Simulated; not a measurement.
# Tl2Se4Al2, r2SCAN: a self-consistent calculation at fixed positions

Program: an electronic-structure code (development build), plane waves with its own PAW datasets. The cell is strained, with displaced atoms. It was generated, and needn't be a real material.

## Input

Lengths are in Å, energies in eV and positions fractional. Keys for the starting density, mixing and convergence are left out.

```yaml
crystal:
  lattice:
    - [0.024485, -0.027106, 6.437144]
    - [4.33548, -3.950371, 3.251733]
    - [4.323002, 3.962378, -3.220257]
  atoms:
    - { symbol: Tl, position: [0.284596, 0.021734, 0.03954] }
    - { symbol: Tl, position: [0.745104, 0.003413, 0.009172] }
    - { symbol: Se, position: [0.647311, 0.483672, 0.768393] }
    - { symbol: Se, position: [0.175855, 0.11783, 0.492505] }
    - { symbol: Se, position: [0.353786, 0.549888, 0.199169] }
    - { symbol: Se, position: [0.791715, 0.857244, 0.463705] }
    - { symbol: Al, position: [0.784085, 0.443206, 0.493217] }
    - { symbol: Al, position: [0.242071, 0.482304, 0.554323] }
kpoints:
  mp_grid: { grid: [4, 3, 3], shift: [0.0, 0.5, 0.0] }
magnetization:
  spin_polarized: false
scf:
  occupations: { method: gaussian, width: 0.0208 }
  lower_state_search: "off"
hamiltonian:
  pseudopotentials: { kind: paw }
  xc: r2scan
basis:
  ecutwfc: 500
```

## Result

- Free energy: -45915.2002 eV per cell, -5739.4000 eV per atom (its zero depends on the PAW datasets)
- Energy extrapolated to zero smearing: -45915.2002 eV per cell
- Valence electrons: 96
- k-points at the start of the run: 19
- Spin: not polarised

Electrons near each atom are the smooth valence density's integral over a sphere (radii in Å: Tl 1.40, Se 1.40, Al 1.40). The spheres may overlap, only waves up to 11 Å⁻¹ are summed, and the values aren't ionic charges.

| Atom | Electrons |
|---|---|
| Tl 1 | 11.20 |
| Tl 2 | 11.18 |
| Se 3 | 15.21 |
| Se 4 | 15.01 |
| Se 5 | 15.07 |
| Se 6 | 14.97 |
| Al 7 | 2.23 |
| Al 8 | 1.92 |

Long-wave Fourier components of the smooth valence density, as the integral over the cell of the density times exp(-iG·r), in electrons:

| h k l | d, Å | Re | Im |
|---|---|---|---|
| 0 0 1 | 5.839 | -4.58 | -6.02 |
| 0 1 0 | 5.821 | 9.30 | 2.01 |
| 1 1 0 | 5.184 | 5.34 | -3.88 |
| 1 0 -1 | 5.147 | 4.18 | -1.65 |
| 1 1 -1 | 5.008 | -4.23 | 3.36 |
| 1 0 0 | 4.965 | -9.00 | 1.31 |
| 0 1 1 | 4.329 | 4.16 | -7.39 |
| 0 1 -1 | 3.943 | -9.78 | 5.05 |
| 1 2 0 | 3.281 | -44.8 | -0.44 |
| 1 1 1 | 3.276 | 25.7 | 5.01 |
| 1 0 -2 | 3.269 | 33.2 | -5.99 |
| 1 -1 -1 | 3.251 | -39.2 | 2.48 |
| 2 1 -1 | 3.218 | 29.3 | -0.14 |
| 1 2 -1 | 3.146 | 24.7 | 0.64 |

This state isn't known to be the ground state.
